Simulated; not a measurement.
# Tl3S3, PBE: a self-consistent calculation at fixed positions

Program: an electronic-structure code (development build), plane waves with its own PAW datasets. The cell is a known structure type with other elements put in, at an estimated volume. It was generated, and needn't be a real material.

## Input

Lengths are in Å, energies in eV and positions fractional. Keys for the starting density, mixing and convergence are left out.

```yaml
crystal:
  lattice:
    - [4.312521, 0.0, 0.0]
    - [-2.156261, 3.734757, 0.0]
    - [0.0, 0.0, 9.889772]
  atoms:
    - { symbol: Tl, position: [0.3333, 0.0, 0.3333] }
    - { symbol: Tl, position: [0.0, 0.3333, 0.66663] }
    - { symbol: Tl, position: [0.6667, 0.6667, 0.99997] }
    - { symbol: S, position: [0.21, 0.0, 0.8333] }
    - { symbol: S, position: [0.0, 0.21, 0.16663] }
    - { symbol: S, position: [0.79, 0.79, 0.49997] }
kpoints:
  mp_grid: { grid: [5, 5, 2], shift: [0.0, 0.0, 0.0] }
magnetization:
  spin_polarized: false
scf:
  occupations: { method: cold, width: 0.0315 }
  lower_state_search: "off"
hamiltonian:
  pseudopotentials: { kind: paw }
  xc: pbe
total_charge: -1
basis:
  ecutwfc: 420
```

## Result

- Free energy: -37031.4014 eV per cell, -6171.9002 eV per atom (its zero depends on the PAW datasets)
- Energy extrapolated to zero smearing: -37031.4013 eV per cell
- Valence electrons: 58
- k-points at the start of the run: 10
- Spin: not polarised

Electrons near each atom are the smooth valence density's integral over a sphere (radii in Å: Tl 1.40, S 1.32). The spheres may overlap, only waves up to 11 Å⁻¹ are summed, and the values aren't ionic charges.

| Atom | Electrons |
|---|---|
| Tl 1 | 11.30 |
| Tl 2 | 11.30 |
| Tl 3 | 11.30 |
| S 4 | 5.29 |
| S 5 | 5.29 |
| S 6 | 5.29 |

Long-wave Fourier components of the smooth valence density, as its integral over the cell times exp(-iG·r), in electrons:

| h k l | d, Å | Re | Im |
|---|---|---|---|
| 0 1 0 | 3.735 | 5.38 | 0.00 |
| 1 0 0 | 3.735 | 5.38 | 0.00 |
| 1 -1 0 | 3.735 | 5.38 | 0.00 |
| 0 1 1 | 3.494 | -1.60 | -2.77 |
| 0 1 -1 | 3.494 | -7.91 | 13.7 |
| 1 0 1 | 3.494 | -7.92 | 13.7 |
| 1 0 -1 | 3.494 | -1.60 | -2.77 |
| 1 -1 1 | 3.494 | 3.20 | 0.00 |
| 1 -1 -1 | 3.494 | 15.8 | 0.00 |
| 0 0 3 | 3.297 | 13.6 | 0.01 |
| 0 1 2 | 2.980 | -13.5 | 23.3 |
| 0 1 -2 | 2.980 | 1.15 | 2.00 |
| 1 0 2 | 2.980 | 1.15 | 2.00 |
| 1 0 -2 | 2.980 | -13.5 | 23.3 |

This state isn't known to be the ground state.
